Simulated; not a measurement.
# C8Ba4, r2SCAN: a self-consistent calculation at fixed positions

Program: an electronic-structure code (development build), plane waves with its own PAW datasets. The cell is a known structure type with other elements put in, at an estimated volume. It was generated, and needn't be a real material.

## Input

Lengths are in Å, energies in eV and positions fractional. Keys for the starting density, mixing and convergence are left out.

```yaml
crystal:
  lattice:
    - [6.907232, 0.0, 0.0]
    - [0.0, 4.238714, 0.0]
    - [0.0, 0.0, 7.991318]
  atoms:
    - { symbol: C, position: [0.043, 0.25, 0.174] }
    - { symbol: C, position: [0.457, 0.75, 0.674] }
    - { symbol: C, position: [0.543, 0.25, 0.326] }
    - { symbol: C, position: [0.957, 0.75, 0.826] }
    - { symbol: Ba, position: [0.26029, 0.25, 0.88863] }
    - { symbol: Ba, position: [0.23971, 0.75, 0.38863] }
    - { symbol: Ba, position: [0.76029, 0.25, 0.61137] }
    - { symbol: Ba, position: [0.73971, 0.75, 0.11137] }
    - { symbol: C, position: [0.646, 0.25, 0.9135] }
    - { symbol: C, position: [0.854, 0.75, 0.4135] }
    - { symbol: C, position: [0.146, 0.25, 0.5865] }
    - { symbol: C, position: [0.354, 0.75, 0.0865] }
kpoints:
  mp_grid: { grid: [3, 4, 3], shift: [0.5, 0.5, 0.5] }
magnetization:
  spin_polarized: false
scf:
  occupations: { method: fermi_dirac }
  lower_state_search: "off"
hamiltonian:
  pseudopotentials: { kind: paw }
  xc: r2scan
basis:
  ecutwfc: 500
```

## Result

- Free energy: -25835.2470 eV per cell, -2152.9373 eV per atom (its zero depends on the PAW datasets)
- Energy extrapolated to zero smearing: -25835.0144 eV per cell
- Valence electrons: 72
- k-points at the start of the run: 8
- Spin: not polarised

Electrons near each atom are the smooth valence density's integral over a sphere (radii in Å: C 1.06, Ba 1.40). The spheres may overlap, only waves up to 11 Å⁻¹ are summed, and the values aren't ionic charges.

| Atom | Electrons |
|---|---|
| C 1 | 3.08 |
| C 2 | 3.08 |
| C 3 | 3.08 |
| C 4 | 3.08 |
| Ba 5 | 7.50 |
| Ba 6 | 7.50 |
| Ba 7 | 7.50 |
| Ba 8 | 7.50 |
| C 9 | 3.21 |
| C 10 | 3.21 |
| C 11 | 3.21 |
| C 12 | 3.21 |

Long-wave Fourier components of the smooth valence density, as its integral over the cell times exp(-iG·r), in electrons:

| h k l | d, Å | Re | Im |
|---|---|---|---|
| 1 0 1 | 5.226 | -2.42 | 0.00 |
| 1 0 -1 | 5.226 | -2.42 | 0.00 |
| 0 0 2 | 3.996 | 2.34 | 0.00 |
| 0 1 1 | 3.745 | 8.51 | 0.00 |
| 0 1 -1 | 3.745 | -8.51 | 0.00 |
| 1 0 2 | 3.459 | 7.47 | 0.00 |
| 1 0 -2 | 3.459 | -7.47 | 0.00 |
| 2 0 0 | 3.454 | -11.1 | 0.00 |
| 1 1 1 | 3.292 | -6.72 | 0.00 |
| 1 1 -1 | 3.292 | -6.72 | 0.00 |
| 1 -1 1 | 3.292 | 6.72 | 0.00 |
| 1 -1 -1 | 3.292 | 6.72 | 0.00 |
| 2 0 1 | 3.170 | -0.75 | 0.00 |
| 2 0 -1 | 3.170 | 0.75 | 0.00 |

This state isn't known to be the ground state.
